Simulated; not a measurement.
# Br4Be, a composed functional: a self-consistent calculation at fixed positions

Program: an electronic-structure code (development build), plane waves with its own PAW datasets. The cell is a crystal's, with a point defect. It was generated, and needn't be a real material.

## Input

Lengths are in Å, energies in eV and positions fractional. Keys for the starting density, mixing and convergence are left out.

```yaml
crystal:
  lattice:
    - [0.066003, -0.07292, 5.384357]
    - [5.805776, 0.036864, 0.066313]
    - [2.904324, 5.442193, -2.727463]
  atoms:
    - { symbol: Br, position: [0.126638, 0.114013, 0.22504] }
    - { symbol: Br, position: [0.890793, 0.89663, 0.768884] }
    - { symbol: Br, position: [0.393044, 0.327992, 0.78671] }
    - { symbol: Br, position: [0.593342, 0.681808, 0.218825] }
    - { symbol: Be, position: [0.756173, 0.009178, 0.996118] }
kpoints:
  mp_grid: { grid: [4, 4, 4], shift: [0.5, 0.5, 0.5] }
magnetization:
  spin_polarized: false
scf:
  occupations: { method: gaussian, width: 0.1477 }
  lower_state_search: "off"
hamiltonian:
  pseudopotentials: { kind: paw }
  xc: { exchange: r2scan, correlation: pbe }
basis:
  ecutwfc: 500
```

## Result

- Free energy: -11264.4657 eV per cell, -2252.8931 eV per atom (its zero depends on the PAW datasets)
- Energy extrapolated to zero smearing: -11264.3948 eV per cell
- Valence electrons: 30
- k-points at the start of the run: 32
- Spin: not polarised

Electrons near each atom are the smooth valence density's integral over a sphere (radii in Å: Br 1.40, Be 1.31). The spheres may overlap, only waves up to 11 Å⁻¹ are summed, and the values aren't ionic charges.

| Atom | Electrons |
|---|---|
| Br 1 | 5.94 |
| Br 2 | 5.95 |
| Br 3 | 6.00 |
| Br 4 | 5.92 |
| Be 5 | 1.98 |

Long-wave Fourier components of the smooth valence density, as its integral over the cell times exp(-iG·r), in electrons:

| h k l | d, Å | Re | Im |
|---|---|---|---|
| 0 0 1 | 5.386 | 4.93 | 0.05 |
| 0 1 1 | 5.138 | 3.84 | -0.36 |
| 0 1 0 | 5.082 | 4.53 | -0.22 |
| 1 0 -1 | 4.866 | 0.30 | 0.10 |
| 1 0 0 | 4.764 | -0.66 | 0.34 |
| 1 1 0 | 3.994 | -0.11 | 0.68 |
| 1 -1 -1 | 3.900 | -0.59 | 0.49 |
| 1 1 -1 | 3.225 | 12.3 | 0.07 |
| 1 -1 -2 | 3.202 | -12.2 | 0.23 |
| 1 1 1 | 3.192 | -12.2 | 1.00 |
| 1 -1 0 | 3.118 | 11.4 | 0.77 |
| 0 1 2 | 3.072 | -0.45 | -0.32 |
| 0 1 -1 | 3.035 | -0.98 | -0.21 |
| 1 0 -2 | 3.024 | -0.13 | 0.93 |

This state isn't known to be the ground state.
